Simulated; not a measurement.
# Fe3Na4O8, a composed functional: a self-consistent calculation at fixed positions

Program: an electronic-structure code (development build), plane waves with its own PAW datasets. The cell is a crystal's, with a point defect. It was generated, and needn't be a real material.

## Input

Lengths are in Å, energies in eV and positions fractional. Keys for the starting density, mixing and convergence are left out.

```yaml
crystal:
  lattice:
    - [5.635605, 0.071164, 0.03792]
    - [0.089533, 6.949782, -0.111454]
    - [0.035948, -0.083981, 5.308539]
  atoms:
    - { symbol: Fe, position: [0.933647, 0.870997, 0.504045], spin: 4.0 }
    - { symbol: Fe, position: [0.439225, 0.624434, 0.493167], spin: 4.0 }
    - { symbol: Fe, position: [0.568718, 0.367108, 0.995454], spin: -4.0 }
    - { symbol: Na, position: [0.412604, 0.148013, 0.493508] }
    - { symbol: Na, position: [0.582861, 0.8462, 0.984655] }
    - { symbol: Na, position: [0.088214, 0.65466, 0.988771] }
    - { symbol: Na, position: [0.915457, 0.34852, 0.493003] }
    - { symbol: O, position: [0.042916, 0.08646, 0.331124] }
    - { symbol: O, position: [0.961852, 0.913561, 0.840284] }
    - { symbol: O, position: [0.456132, 0.584341, 0.842805] }
    - { symbol: O, position: [0.535766, 0.413199, 0.338462] }
    - { symbol: O, position: [0.377293, 0.1496, 0.924435] }
    - { symbol: O, position: [0.613659, 0.845324, 0.418463] }
    - { symbol: O, position: [0.118004, 0.655193, 0.421294] }
    - { symbol: O, position: [0.879483, 0.342598, 0.919883] }
kpoints:
  mp_grid: { grid: [3, 3, 4], shift: [0.5, 0.5, 0.5] }
magnetization:
  spin_polarized: true
scf:
  occupations: { method: fermi_dirac }
hamiltonian:
  pseudopotentials: { kind: paw }
  xc: { exchange: rpbe, correlation: pbe }
basis:
  ecutwfc: 420
```

## Result

- Free energy: -23964.5675 eV per cell, -1597.6378 eV per atom (its zero depends on the PAW datasets)
- Energy extrapolated to zero smearing: -23964.4759 eV per cell
- Valence electrons: 132
- k-points at the start of the run: 18
- Spin: collinear
- Total spin moment of the cell: about -2.0 μB

Electrons near each atom are the smooth valence density's integral over a sphere (radii in Å: Fe 1.40, Na 1.40, O 0.95). The spheres may overlap, only waves up to 11 Å⁻¹ are summed, and the values aren't ionic charges. The spin moments are the program's own, from other spheres that don't overlap.

| Atom | Electrons | Spin moment, μB |
|---|---|---|
| Fe 1 | 16.50 | -2.45 |
| Fe 2 | 16.69 | 3.01 |
| Fe 3 | 16.58 | -2.40 |
| Na 4 | 8.47 | 0.00 |
| Na 5 | 8.51 | 0.00 |
| Na 6 | 8.52 | 0.00 |
| Na 7 | 8.49 | 0.00 |
| O 8 | 5.50 | -0.04 |
| O 9 | 5.54 | -0.07 |
| O 10 | 5.72 | 0.04 |
| O 11 | 5.78 | 0.05 |
| O 12 | 5.47 | -0.01 |
| O 13 | 5.67 | 0.01 |
| O 14 | 5.69 | 0.03 |
| O 15 | 5.53 | -0.09 |

Long-wave Fourier components of the smooth valence density, as its integral over the cell times exp(-iG·r), in electrons:

| h k l | d, Å | Re | Im |
|---|---|---|---|
| 0 1 0 | 6.945 | -9.61 | 10.2 |
| 1 0 0 | 5.634 | -13.0 | 5.36 |
| 0 0 1 | 5.306 | -13.4 | 0.45 |
| 1 1 0 | 4.432 | 23.0 | 11.8 |
| 1 -1 0 | 4.321 | 14.9 | -5.44 |
| 0 1 -1 | 4.283 | -6.15 | -14.0 |
| 0 1 1 | 4.153 | -10.2 | -13.1 |
| 1 0 1 | 3.890 | -11.9 | 5.27 |
| 1 0 -1 | 3.836 | -10.4 | 4.23 |
| 0 2 0 | 3.473 | -8.83 | 11.7 |
| 1 1 -1 | 3.417 | -2.10 | 2.14 |
| 1 -1 1 | 3.402 | -11.4 | -14.0 |
| 1 1 1 | 3.386 | -4.29 | 1.76 |
| 1 -1 -1 | 3.301 | -11.9 | -13.2 |

This state isn't known to be the ground state.
